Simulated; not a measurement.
# H2O2NiC2, LDA: a self-consistent calculation at fixed positions

Program: an electronic-structure code (development build), plane waves with its own PAW datasets. The cell is a known structure type with other elements put in, at an estimated volume. It was generated, and needn't be a real material.

## Input

Lengths are in Å, energies in eV and positions fractional. Keys for the starting density, mixing and convergence are left out.

```yaml
crystal:
  lattice:
    - [2.6074946, 0.0, 0.0]
    - [-1.30374234, 2.25815524, 0.0]
    - [0.0, 0.0, 27.41930611]
  atoms:
    - { symbol: H, position: [0.66667, 0.33333, 0.38552] }
    - { symbol: O, position: [0.66667, 0.33333, 0.41882] }
    - { symbol: Ni, position: [0.0, 0.0, 0.45953] }
    - { symbol: O, position: [0.33333, 0.66667, 0.49966] }
    - { symbol: H, position: [0.33333, 0.66667, 0.53303] }
    - { symbol: C, position: [0.0, 0.0, 0.61502] }
    - { symbol: C, position: [0.66667, 0.33333, 0.61502] }
kpoints:
  mp_grid: { grid: [8, 8, 1], shift: [0.0, 0.0, 0.5] }
magnetization:
  spin_polarized: false
scf:
  occupations: { method: fermi_dirac, width: 0.1413 }
  lower_state_search: "off"
hamiltonian:
  pseudopotentials: { kind: paw }
  xc: lda
basis:
  ecutwfc: 420
```

## Result

- Free energy: -7397.5363 eV per cell, -1056.7909 eV per atom (its zero depends on the PAW datasets)
- Energy extrapolated to zero smearing: -7397.3844 eV per cell
- Valence electrons: 40
- k-points at the start of the run: 10
- Spin: not polarised

Electrons near each atom are the smooth valence density's integral over a sphere (radii in Å: H 0.66, O 0.95, Ni 1.38, C 1.06). The spheres may overlap, only waves up to 11 Å⁻¹ are summed, and the values aren't ionic charges.

| Atom | Electrons |
|---|---|
| H 1 | 1.19 |
| O 2 | 6.01 |
| Ni 3 | 19.51 |
| O 4 | 6.02 |
| H 5 | 1.18 |
| C 6 | 4.37 |
| C 7 | 4.38 |

Long-wave Fourier components of the smooth valence density, as its integral over the cell times exp(-iG·r), in electrons:

| h k l | d, Å | Re | Im |
|---|---|---|---|
| 0 0 1 | 27.419 | -36.2 | -2.62 |
| 0 0 2 | 13.710 | 26.5 | 6.53 |
| 0 0 3 | 9.140 | -14.6 | -11.9 |
| 0 0 4 | 6.855 | 4.84 | 17.3 |
| 0 0 5 | 5.484 | 0.54 | -20.8 |
| 0 0 6 | 4.570 | -1.64 | 20.6 |
| 0 0 7 | 3.917 | 0.48 | -16.7 |
| 0 0 8 | 3.427 | 0.54 | 10.5 |
| 0 0 9 | 3.047 | 0.05 | -4.41 |
| 0 0 10 | 2.742 | -2.29 | 0.12 |
| 0 0 11 | 2.493 | 5.12 | 1.65 |
| 0 0 12 | 2.285 | -7.24 | -1.52 |
| 0 1 0 | 2.258 | 8.41 | -1.36 |
| 1 -1 0 | 2.258 | 8.41 | -1.36 |

This state isn't known to be the ground state.
